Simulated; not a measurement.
# NbPd3, PBE: a self-consistent calculation at fixed positions

Program: an electronic-structure code (development build), plane waves with its own PAW datasets. The cell is strained, with displaced atoms. It was generated, and needn't be a real material.

## Input

Lengths are in Å, energies in eV and positions fractional. Keys for the starting density, mixing and convergence are left out.

```yaml
crystal:
  lattice:
    - [0.055539, 3.922139, -0.004962]
    - [3.795703, 0.055539, -0.024178]
    - [1.950486, 1.993942, -3.86383]
  atoms:
    - { symbol: Nb, position: [0.069429, 0.019974, 0.919373] }
    - { symbol: Pd, position: [0.78931, 0.153145, 0.510883] }
    - { symbol: Pd, position: [0.282891, 0.772789, 0.484435] }
    - { symbol: Pd, position: [0.409385, 0.475744, 0.066438] }
kpoints:
  mp_grid: { grid: [5, 5, 5], shift: [0.0, 0.0, 0.0] }
magnetization:
  spin_polarized: false
scf:
  occupations: { method: fermi_dirac }
  lower_state_search: "off"
hamiltonian:
  pseudopotentials: { kind: paw }
  xc: pbe
basis:
  ecutwfc: 420
```

## Result

- Free energy: -25469.5858 eV per cell, -6367.3964 eV per atom (its zero depends on the PAW datasets)
- Energy extrapolated to zero smearing: -25469.5481 eV per cell
- Valence electrons: 67
- k-points at the start of the run: 63
- Spin: not polarised

Electrons near each atom are the smooth valence density's integral over a sphere (radii in Å: Nb 1.40, Pd 1.40). The spheres may overlap, only waves up to 11 Å⁻¹ are summed, and the values aren't ionic charges.

| Atom | Electrons |
|---|---|
| Nb 1 | 11.64 |
| Pd 2 | 17.91 |
| Pd 3 | 17.89 |
| Pd 4 | 17.87 |

Long-wave Fourier components of the smooth valence density, as its integral over the cell times exp(-iG·r), in electrons:

| h k l | d, Å | Re | Im |
|---|---|---|---|
| 0 0 1 | 3.849 | -7.31 | -1.76 |
| 1 0 1 | 3.497 | -7.59 | -0.89 |
| 1 0 0 | 3.490 | -3.28 | -10.4 |
| 0 1 1 | 3.421 | -12.3 | 4.42 |
| 0 1 0 | 3.386 | 4.09 | -0.71 |
| 1 1 1 | 2.767 | -4.42 | 2.52 |
| 1 -1 0 | 2.688 | -2.20 | 11.1 |
| 1 1 2 | 2.258 | 29.8 | 1.60 |
| 1 1 0 | 2.235 | 26.4 | 3.37 |
| 1 -1 -1 | 2.212 | 23.0 | -4.27 |
| 1 -1 1 | 2.196 | 26.2 | -5.56 |
| 1 0 2 | 2.149 | -1.42 | 3.81 |
| 1 0 -1 | 2.145 | -1.06 | -10.5 |
| 0 1 2 | 2.138 | -0.44 | 9.26 |

This state isn't known to be the ground state.
